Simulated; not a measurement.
# Sn4Ni4Yb4, PBE: a self-consistent calculation at fixed positions

Program: an electronic-structure code (development build), plane waves with its own PAW datasets. The cell is a known structure type with other elements put in, then strained and with its atoms displaced. It was generated, and needn't be a real material.

## Input

Lengths are in Å, energies in eV and positions fractional. Keys for the starting density, mixing and convergence are left out.

```yaml
crystal:
  lattice:
    - [7.010264, 0.050316, -0.03581]
    - [0.031853, 4.483904, 0.025044]
    - [-0.037545, 0.041476, 7.510152]
  atoms:
    - { symbol: Sn, position: [0.725698, 0.218877, 0.609657] }
    - { symbol: Sn, position: [0.747031, 0.829213, 0.112776] }
    - { symbol: Sn, position: [0.252533, 0.30318, 0.871759] }
    - { symbol: Sn, position: [0.234127, 0.692275, 0.370491] }
    - { symbol: Ni, position: [0.151309, 0.216904, 0.600583] }
    - { symbol: Ni, position: [0.341919, 0.719494, 0.049865] }
    - { symbol: Ni, position: [0.653488, 0.245077, 0.940321] }
    - { symbol: Ni, position: [0.853659, 0.787298, 0.423591] }
    - { symbol: Yb, position: [0.971239, 0.241332, 0.183012] }
    - { symbol: Yb, position: [0.475524, 0.749881, 0.686675] }
    - { symbol: Yb, position: [0.52757, 0.286519, 0.316321] }
    - { symbol: Yb, position: [0.965886, 0.750137, 0.859921] }
kpoints:
  mp_grid: { grid: [3, 4, 3], shift: [0.5, 0.0, 0.5] }
magnetization:
  spin_polarized: false
scf:
  occupations: { method: fermi_dirac }
  lower_state_search: "off"
hamiltonian:
  pseudopotentials: { kind: paw }
  xc: pbe
basis:
  ecutwfc: 420
```

## Result

- Free energy: -102635.4658 eV per cell, -8552.9555 eV per atom (its zero depends on the PAW datasets)
- Energy extrapolated to zero smearing: -102635.1932 eV per cell
- Valence electrons: 224
- k-points at the start of the run: 19
- Spin: not polarised

Electrons near each atom are the smooth valence density's integral over a sphere (radii in Å: Sn 1.40, Ni 1.38, Yb 1.40). The spheres may overlap, only waves up to 11 Å⁻¹ are summed, and the values aren't ionic charges.

| Atom | Electrons |
|---|---|
| Sn 1 | 12.58 |
| Sn 2 | 12.86 |
| Sn 3 | 12.70 |
| Sn 4 | 12.45 |
| Ni 5 | 17.65 |
| Ni 6 | 17.62 |
| Ni 7 | 17.73 |
| Ni 8 | 17.59 |
| Yb 9 | 22.28 |
| Yb 10 | 22.19 |
| Yb 11 | 22.24 |
| Yb 12 | 22.29 |

Long-wave Fourier components of the smooth valence density, as its integral over the cell times exp(-iG·r), in electrons:

| h k l | d, Å | Re | Im |
|---|---|---|---|
| 0 0 1 | 7.510 | 8.77 | -0.05 |
| 1 0 0 | 7.010 | -0.14 | 8.42 |
| 1 0 -1 | 5.150 | -6.99 | 7.41 |
| 1 0 1 | 5.098 | 15.2 | -2.10 |
| 0 1 0 | 4.483 | 0.88 | -1.04 |
| 0 1 1 | 3.869 | -17.9 | 7.25 |
| 0 1 -1 | 3.831 | 10.8 | 2.04 |
| 1 1 0 | 3.802 | 17.0 | 18.4 |
| 0 0 2 | 3.755 | -2.41 | 4.52 |
| 1 -1 0 | 3.752 | 2.53 | 13.1 |
| 2 0 0 | 3.505 | 10.7 | 8.41 |
| 1 1 1 | 3.397 | 20.9 | -7.44 |
| 1 1 -1 | 3.386 | 0.82 | 19.1 |
| 1 -1 -1 | 3.377 | -15.8 | -0.91 |

This state isn't known to be the ground state.
